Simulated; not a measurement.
# MnOYb3, LDA +U with spin-orbit coupling: a self-consistent calculation at fixed positions

Program: an electronic-structure code (development build), plane waves with its own PAW datasets. The cell is a known structure type with other elements put in, at an estimated volume. It was generated, and needn't be a real material.

## Input

Lengths are in Å, energies in eV and positions fractional. Keys for the starting density, mixing and convergence are left out.

```yaml
crystal:
  lattice:
    - [4.646921, 0.0, 0.0]
    - [0.0, 4.646921, 0.0]
    - [0.0, 0.0, 4.646921]
  atoms:
    - { symbol: Mn, position: [0.0, 0.0, 0.0], spin: 4.5, spin_axis: [0.0, 0.0, 1.0] }
    - { symbol: O, position: [0.5, 0.5, 0.5] }
    - { symbol: Yb, position: [0.0, 0.5, 0.5], spin: 1, spin_axis: [0.0, 0.0, 1.0] }
    - { symbol: Yb, position: [0.5, 0.0, 0.5], spin: 1, spin_axis: [0.0, 0.0, 1.0] }
    - { symbol: Yb, position: [0.5, 0.5, 0.0], spin: 1, spin_axis: [0.0, 0.0, 1.0] }
kpoints:
  mp_grid: { grid: [4, 4, 4], shift: [0.5, 0.5, 0.5] }
magnetization:
  noncollinear: true
  spin_orbit: true
scf:
  occupations: { method: fermi_dirac }
hamiltonian:
  pseudopotentials: { kind: paw_fr }
  xc: lda
  hubbard:
    projectors: all-electron-ortho-atomic
    sites:
      - { species: Mn, l: d, u_eff: 3.45 }
      - { species: Yb, l: f, u_eff: 5.59 }
basis:
  ecutwfc: 420
```

## Result

- Free energy: -45123.5520 eV per cell, -9024.7104 eV per atom (its zero depends on the PAW datasets)
- Energy extrapolated to zero smearing: -45123.4718 eV per cell
- Valence electrons: 93
- k-points at the start of the run: 6
- Spin: spinor wavefunctions
- Total spin moment of the cell: about (0.0, 0.0, 4.5) μB

Electrons near each atom are the smooth valence density's integral over a sphere (radii in Å: Mn 1.40, O 0.95, Yb 1.40). The spheres may overlap, only waves up to 11 Å⁻¹ are summed, and the values aren't ionic charges. The spin moments are the program's own, under a smooth weight round each atom that overlaps its neighbours', so an atom can show some of a neighbour's spin and they needn't add up to the total.

| Atom | Electrons | Spin moment (x, y, z), μB |
|---|---|---|
| Mn 1 | 13.92 | 0.00, 0.00, 4.04 |
| O 2 | 5.72 | 0.00, 0.00, -0.01 |
| Yb 3 | 22.30 | 0.00, 0.00, -0.01 |
| Yb 4 | 22.30 | 0.00, 0.00, -0.01 |
| Yb 5 | 22.30 | 0.00, 0.00, 0.00 |

Eigenvalues of the Hubbard occupation matrices (spin and orbital together):

- Mn 1 3d: 0.04 0.05 0.05 0.10 0.10 0.98 0.98 0.98 0.98 0.98
- Yb 3 4f: 0.97 0.98 0.98 0.98 0.99 0.99 0.99 0.99 1.00 1.00 1.00 1.00 1.00 1.00
- Yb 4 4f: 0.97 0.98 0.98 0.98 0.99 0.99 0.99 0.99 1.00 1.00 1.00 1.00 1.00 1.00
- Yb 5 4f: 0.97 0.98 0.98 0.98 0.99 0.99 0.99 0.99 1.00 1.00 1.00 1.00 1.00 1.00

Long-wave Fourier components of the smooth valence density, as its integral over the cell times exp(-iG·r), in electrons:

| h k l | d, Å | Re | Im |
|---|---|---|---|
| 0 0 1 | 4.647 | -12.8 | 0.00 |
| 0 1 0 | 4.647 | -12.8 | 0.00 |
| 1 0 0 | 4.647 | -12.8 | 0.00 |
| 0 1 1 | 3.286 | -1.85 | 0.00 |
| 0 1 -1 | 3.286 | -1.85 | 0.00 |
| 1 0 1 | 3.286 | -1.85 | 0.00 |
| 1 0 -1 | 3.286 | -1.85 | 0.00 |
| 1 1 0 | 3.286 | -1.85 | 0.00 |
| 1 -1 0 | 3.286 | -1.85 | 0.00 |
| 1 1 1 | 2.683 | 51.5 | 0.00 |
| 1 1 -1 | 2.683 | 51.5 | 0.00 |
| 1 -1 1 | 2.683 | 51.5 | 0.00 |
| 1 -1 -1 | 2.683 | 51.5 | 0.00 |
| 0 0 2 | 2.324 | 53.8 | 0.00 |

This state isn't known to be the ground state.
